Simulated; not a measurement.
# Zr2Os2, r2SCAN: a self-consistent calculation at fixed positions

Program: an electronic-structure code (development build), plane waves with its own PAW datasets. The cell is strained, with displaced atoms. It was generated, and needn't be a real material.

## Input

Lengths are in Å, energies in eV and positions fractional. Keys for the starting density, mixing and convergence are left out.

```yaml
crystal:
  lattice:
    - [6.45329, 0.015034, -0.148046]
    - [0.007517, 3.31586, -0.073573]
    - [-0.074023, -0.073573, 3.216873]
  atoms:
    - { symbol: Zr, position: [0.259421, 0.574145, 0.539075] }
    - { symbol: Zr, position: [0.739583, 0.512136, 0.534472] }
    - { symbol: Os, position: [0.95027, 0.934645, 0.040206] }
    - { symbol: Os, position: [0.520046, 0.039479, 0.960744] }
kpoints:
  mp_grid: { grid: [3, 5, 6], shift: [0.5, 0.5, 0.0] }
magnetization:
  spin_polarized: false
scf:
  occupations: { method: gaussian, width: 0.0434 }
  lower_state_search: "off"
hamiltonian:
  pseudopotentials: { kind: paw }
  xc: r2scan
basis:
  ecutwfc: 500
```

## Result

- Free energy: -31185.8196 eV per cell, -7796.4549 eV per atom (its zero depends on the PAW datasets)
- Energy extrapolated to zero smearing: -31185.8178 eV per cell
- Valence electrons: 56
- k-points at the start of the run: 46
- Spin: not polarised

Electrons near each atom are the smooth valence density's integral over a sphere (radii in Å: Zr 1.40, Os 1.40). The spheres may overlap, only waves up to 11 Å⁻¹ are summed, and the values aren't ionic charges.

| Atom | Electrons |
|---|---|
| Zr 1 | 10.16 |
| Zr 2 | 10.68 |
| Os 3 | 15.07 |
| Os 4 | 15.15 |

Long-wave Fourier components of the smooth valence density, as its integral over the cell times exp(-iG·r), in electrons:

| h k l | d, Å | Re | Im |
|---|---|---|---|
| 1 0 0 | 6.448 | -1.82 | 6.12 |
| 0 1 0 | 3.313 | 6.45 | 5.10 |
| 2 0 0 | 3.224 | 4.66 | 3.26 |
| 0 0 1 | 3.212 | 6.48 | 2.96 |
| 1 1 0 | 2.951 | 1.17 | 8.42 |
| 1 -1 0 | 2.943 | -1.43 | -2.54 |
| 1 0 -1 | 2.929 | -0.22 | 8.13 |
| 1 0 1 | 2.824 | 0.87 | -0.86 |
| 0 1 -1 | 2.360 | 19.6 | 0.61 |
| 2 0 -1 | 2.329 | 18.0 | 3.83 |
| 2 1 0 | 2.314 | 16.5 | 0.47 |
| 2 -1 0 | 2.307 | 20.7 | 3.58 |
| 0 1 1 | 2.256 | 19.2 | -2.68 |
| 1 1 -1 | 2.242 | -3.48 | 8.83 |

This state isn't known to be the ground state.
